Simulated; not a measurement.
# Se3, PBE: a self-consistent calculation at fixed positions

Program: an electronic-structure code (development build), plane waves with its own PAW datasets. The cell matches entry 1534711 of the Crystallography Open Database, at 0.973 times its volume per atom.

## Input

Lengths are in Å, energies in eV and positions fractional. Keys for the starting density, mixing and convergence are left out.

```yaml
crystal:
  lattice:
    - [4.26112241, 0.0, 0.0]
    - [-2.13056121, 3.69024102, 0.0]
    - [0.0, 0.0, 4.84578805]
  atoms:
    - { symbol: Se, position: [0.218, 0.0, 0.3333] }
    - { symbol: Se, position: [0.0, 0.218, 0.66663] }
    - { symbol: Se, position: [0.782, 0.782, 0.99997] }
kpoints:
  mp_grid: { grid: [5, 5, 4], shift: [0.0, 0.0, 0.0] }
magnetization:
  spin_polarized: false
scf:
  occupations: { method: fermi_dirac }
  lower_state_search: "off"
hamiltonian:
  pseudopotentials: { kind: paw }
  xc: pbe
basis:
  ecutwfc: 420
```

## Result

- Free energy: -16406.8749 eV per cell, -5468.9583 eV per atom (its zero depends on the PAW datasets)
- Energy extrapolated to zero smearing: -16406.8748 eV per cell
- Valence electrons: 48
- k-points at the start of the run: 17
- Spin: not polarised

Electrons near each atom are the smooth valence density's integral over a sphere (radii in Å: Se 1.40). The spheres may overlap, only waves up to 11 Å⁻¹ are summed, and the values aren't ionic charges.

| Atom | Electrons |
|---|---|
| Se 1 | 15.14 |
| Se 2 | 15.14 |
| Se 3 | 15.14 |

Long-wave Fourier components of the smooth valence density, as its integral over the cell times exp(-iG·r), in electrons:

| h k l | d, Å | Re | Im |
|---|---|---|---|
| 1 -1 0 | 3.690 | 16.9 | 0.00 |
| 0 1 0 | 3.690 | 16.9 | 0.00 |
| 1 0 0 | 3.690 | 16.9 | 0.00 |
| 0 1 1 | 2.936 | 4.74 | 8.22 |
| 0 1 -1 | 2.936 | -13.3 | 23.1 |
| 1 0 1 | 2.936 | -13.4 | 23.1 |
| 1 0 -1 | 2.936 | 4.75 | 8.22 |
| 1 -1 1 | 2.936 | -9.49 | 0.00 |
| 1 -1 -1 | 2.936 | 26.7 | -0.01 |
| 1 -2 0 | 2.131 | -4.35 | -12.8 |
| 2 -1 0 | 2.131 | -4.35 | 12.8 |
| 1 1 0 | 2.131 | -4.35 | -12.8 |
| 0 1 2 | 2.025 | -9.92 | 17.2 |
| 0 1 -2 | 2.025 | 3.64 | 6.30 |

This state isn't known to be the ground state.
